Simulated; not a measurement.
# Ba4Br8, PBE: a self-consistent calculation at fixed positions

Program: an electronic-structure code (development build), plane waves with its own PAW datasets. The cell is strained, with displaced atoms. It was generated, and needn't be a real material.

## Input

Lengths are in Å, energies in eV and positions fractional. Keys for the starting density, mixing and convergence are left out.

```yaml
crystal:
  lattice:
    - [8.229914, 0.05925, -0.072798]
    - [0.035511, 4.977199, -0.025143]
    - [-0.08732, -0.050319, 9.931815]
  atoms:
    - { symbol: Ba, position: [0.24302, 0.253192, 0.114289] }
    - { symbol: Ba, position: [0.251935, 0.751228, 0.621103] }
    - { symbol: Ba, position: [0.747019, 0.251992, 0.385396] }
    - { symbol: Ba, position: [0.745583, 0.753165, 0.89401] }
    - { symbol: Br, position: [0.148073, 0.239664, 0.433658] }
    - { symbol: Br, position: [0.356732, 0.747141, 0.931699] }
    - { symbol: Br, position: [0.633387, 0.25194, 0.077985] }
    - { symbol: Br, position: [0.852674, 0.753699, 0.568445] }
    - { symbol: Br, position: [0.028836, 0.248525, 0.836223] }
    - { symbol: Br, position: [0.465809, 0.755976, 0.326883] }
    - { symbol: Br, position: [0.530308, 0.242793, 0.669766] }
    - { symbol: Br, position: [0.961916, 0.761113, 0.168674] }
kpoints:
  mp_grid: { grid: [3, 4, 2], shift: [0.5, 0.0, 0.0] }
magnetization:
  spin_polarized: false
scf:
  occupations: { method: fermi_dirac }
  lower_state_search: "off"
hamiltonian:
  pseudopotentials: { kind: paw }
  xc: pbe
basis:
  ecutwfc: 420
```

## Result

- Free energy: -46090.4116 eV per cell, -3840.8676 eV per atom (its zero depends on the PAW datasets)
- Energy extrapolated to zero smearing: -46090.4116 eV per cell
- Valence electrons: 96
- k-points at the start of the run: 14
- Spin: not polarised

Electrons near each atom are the smooth valence density's integral over a sphere (radii in Å: Ba 1.40, Br 1.40). The spheres may overlap, only waves up to 11 Å⁻¹ are summed, and the values aren't ionic charges.

| Atom | Electrons |
|---|---|
| Ba 1 | 7.32 |
| Ba 2 | 7.32 |
| Ba 3 | 7.32 |
| Ba 4 | 7.32 |
| Br 5 | 6.14 |
| Br 6 | 6.15 |
| Br 7 | 6.15 |
| Br 8 | 6.14 |
| Br 9 | 6.09 |
| Br 10 | 6.09 |
| Br 11 | 6.09 |
| Br 12 | 6.10 |

Long-wave Fourier components of the smooth valence density, as its integral over the cell times exp(-iG·r), in electrons:

| h k l | d, Å | Re | Im |
|---|---|---|---|
| 0 0 1 | 9.930 | 0.70 | -0.54 |
| 1 0 0 | 8.228 | -0.73 | -0.06 |
| 1 0 -1 | 6.391 | -2.42 | -0.16 |
| 1 0 1 | 6.282 | -1.03 | 0.02 |
| 0 1 0 | 4.977 | 1.12 | -0.01 |
| 0 0 2 | 4.965 | 5.89 | -0.59 |
| 0 1 -1 | 4.467 | 6.00 | 0.54 |
| 0 1 1 | 4.432 | -6.92 | 0.35 |
| 1 1 0 | 4.285 | -0.10 | -0.12 |
| 1 0 -2 | 4.285 | 7.99 | 0.18 |
| 1 -1 0 | 4.232 | 0.70 | 0.21 |
| 1 0 2 | 4.219 | -6.64 | 0.60 |
| 2 0 0 | 4.114 | -8.84 | -0.23 |
| 1 1 -1 | 3.960 | -4.79 | -0.07 |

This state isn't known to be the ground state.
